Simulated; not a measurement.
# Cs2S4Ag6, r2SCAN: a self-consistent calculation at fixed positions

Program: an electronic-structure code (development build), plane waves with its own PAW datasets. The cell is strained, with displaced atoms. It was generated, and needn't be a real material.

## Input

Lengths are in Å, energies in eV and positions fractional. Keys for the starting density, mixing and convergence are left out.

```yaml
crystal:
  lattice:
    - [-0.016092, 4.430392, -0.070984]
    - [8.196277, -2.245287, -0.142272]
    - [3.734162, 0.122613, -8.440064]
  atoms:
    - { symbol: Cs, position: [0.164232, 0.286147, 0.960349] }
    - { symbol: Cs, position: [0.883367, 0.733962, 0.052115] }
    - { symbol: S, position: [0.185419, 0.388547, 0.303375] }
    - { symbol: S, position: [0.809029, 0.612707, 0.687111] }
    - { symbol: Ag, position: [0.611458, 0.191849, 0.361946] }
    - { symbol: Ag, position: [0.456771, 0.800529, 0.64064] }
    - { symbol: Ag, position: [0.724312, 0.390384, 0.569704] }
    - { symbol: Ag, position: [0.306567, 0.615617, 0.429042] }
    - { symbol: Ag, position: [0.08254, 0.102149, 0.585946] }
    - { symbol: Ag, position: [0.965809, 0.903852, 0.386716] }
    - { symbol: S, position: [0.550451, 0.055805, 0.776318] }
    - { symbol: S, position: [0.465631, 0.974881, 0.252138] }
kpoints:
  mp_grid: { grid: [4, 3, 2], shift: [0.0, 0.5, 0.0] }
magnetization:
  spin_polarized: false
scf:
  occupations: { method: fermi_dirac }
  lower_state_search: "off"
hamiltonian:
  pseudopotentials: { kind: paw }
  xc: r2scan
basis:
  ecutwfc: 500
```

## Result

- Free energy: -60624.2042 eV per cell, -5052.0170 eV per atom (its zero depends on the PAW datasets)
- Energy extrapolated to zero smearing: -60624.2028 eV per cell
- Valence electrons: 156
- k-points at the start of the run: 14
- Spin: not polarised

Electrons near each atom are the smooth valence density's integral over a sphere (radii in Å: Cs 1.40, S 1.32, Ag 1.40). The spheres may overlap, only waves up to 11 Å⁻¹ are summed, and the values aren't ionic charges.

| Atom | Electrons |
|---|---|
| Cs 1 | 6.69 |
| Cs 2 | 6.69 |
| S 3 | 5.27 |
| S 4 | 5.30 |
| Ag 5 | 18.11 |
| Ag 6 | 18.00 |
| Ag 7 | 18.04 |
| Ag 8 | 18.00 |
| Ag 9 | 17.98 |
| Ag 10 | 18.14 |
| S 11 | 5.22 |
| S 12 | 5.43 |

Long-wave Fourier components of the smooth valence density, as the integral over the cell of the density times exp(-iG·r), in electrons:

| h k l | d, Å | Re | Im |
|---|---|---|---|
| 0 0 1 | 8.354 | -72.7 | -3.14 |
| 0 1 0 | 7.415 | 13.5 | -0.60 |
| 0 1 1 | 7.292 | -8.47 | -2.65 |
| 0 1 -1 | 4.651 | -1.01 | 3.32 |
| 0 1 2 | 4.560 | -7.69 | 1.14 |
| 1 -1 0 | 4.267 | -4.88 | 1.54 |
| 1 0 0 | 4.220 | -4.52 | 1.68 |
| 0 0 2 | 4.177 | 17.4 | 2.30 |
| 0 2 1 | 4.094 | -6.10 | 1.56 |
| 1 0 1 | 4.020 | 2.45 | -6.00 |
| 1 -1 -1 | 3.948 | 10.0 | -2.99 |
| 0 2 0 | 3.708 | -9.20 | -1.81 |
| 1 -1 1 | 3.667 | 2.49 | -0.18 |
| 0 2 2 | 3.646 | 5.16 | 0.27 |

This state isn't known to be the ground state.
